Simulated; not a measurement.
# H2BaGa2, PBE: a self-consistent calculation at fixed positions

Program: an electronic-structure code (development build), plane waves with its own PAW datasets. The cell is strained, with displaced atoms. It was generated, and needn't be a real material.

## Input

Lengths are in Å, energies in eV and positions fractional. Keys for the starting density, mixing and convergence are left out.

```yaml
crystal:
  lattice:
    - [2.340624, 3.88671, 0.055551]
    - [-2.154878, 3.779469, 0.110876]
    - [-0.059851, 0.103948, 4.661758]
  atoms:
    - { symbol: H, position: [0.286621, 0.379524, 0.114651] }
    - { symbol: H, position: [0.676632, 0.644339, 0.88944] }
    - { symbol: Ba, position: [0.014537, 0.990216, 0.977592] }
    - { symbol: Ga, position: [0.301473, 0.332947, 0.495312] }
    - { symbol: Ga, position: [0.667036, 0.651956, 0.54333] }
kpoints:
  mp_grid: { grid: [5, 5, 4], shift: [0.5, 0.5, 0.0] }
magnetization:
  spin_polarized: false
scf:
  occupations: { method: fermi_dirac }
  lower_state_search: "off"
hamiltonian:
  pseudopotentials: { kind: paw }
  xc: pbe
basis:
  ecutwfc: 420
```

## Result

- Free energy: -13549.1374 eV per cell, -2709.8275 eV per atom (its zero depends on the PAW datasets)
- Energy extrapolated to zero smearing: -13549.1328 eV per cell
- Valence electrons: 38
- k-points at the start of the run: 51
- Spin: not polarised

Electrons near each atom are the smooth valence density's integral over a sphere (radii in Å: H 0.66, Ba 1.40, Ga 1.40). The spheres may overlap, only waves up to 11 Å⁻¹ are summed, and the values aren't ionic charges.

| Atom | Electrons |
|---|---|
| H 1 | 0.67 |
| H 2 | 0.70 |
| Ba 3 | 7.45 |
| Ga 4 | 12.19 |
| Ga 5 | 12.30 |

Long-wave Fourier components of the smooth valence density, as its integral over the cell times exp(-iG·r), in electrons:

| h k l | d, Å | Re | Im |
|---|---|---|---|
| 0 0 1 | 4.657 | -14.2 | 3.48 |
| 1 0 0 | 3.958 | -3.89 | -1.40 |
| 1 1 0 | 3.827 | -6.90 | -1.82 |
| 0 1 0 | 3.793 | -7.18 | -0.14 |
| 1 1 1 | 3.024 | 16.0 | 0.71 |
| 1 0 -1 | 3.017 | 13.5 | 1.44 |
| 1 0 1 | 3.016 | 7.09 | -0.07 |
| 0 1 1 | 3.008 | 9.30 | 0.26 |
| 1 1 -1 | 2.894 | 8.97 | 1.37 |
| 0 1 -1 | 2.878 | 14.6 | 1.72 |
| 0 0 2 | 2.329 | 16.4 | -3.10 |
| 2 1 0 | 2.266 | 17.2 | 3.61 |
| 1 -1 0 | 2.245 | 17.4 | 0.71 |
| 1 2 0 | 2.173 | 16.8 | 2.85 |

This state isn't known to be the ground state.
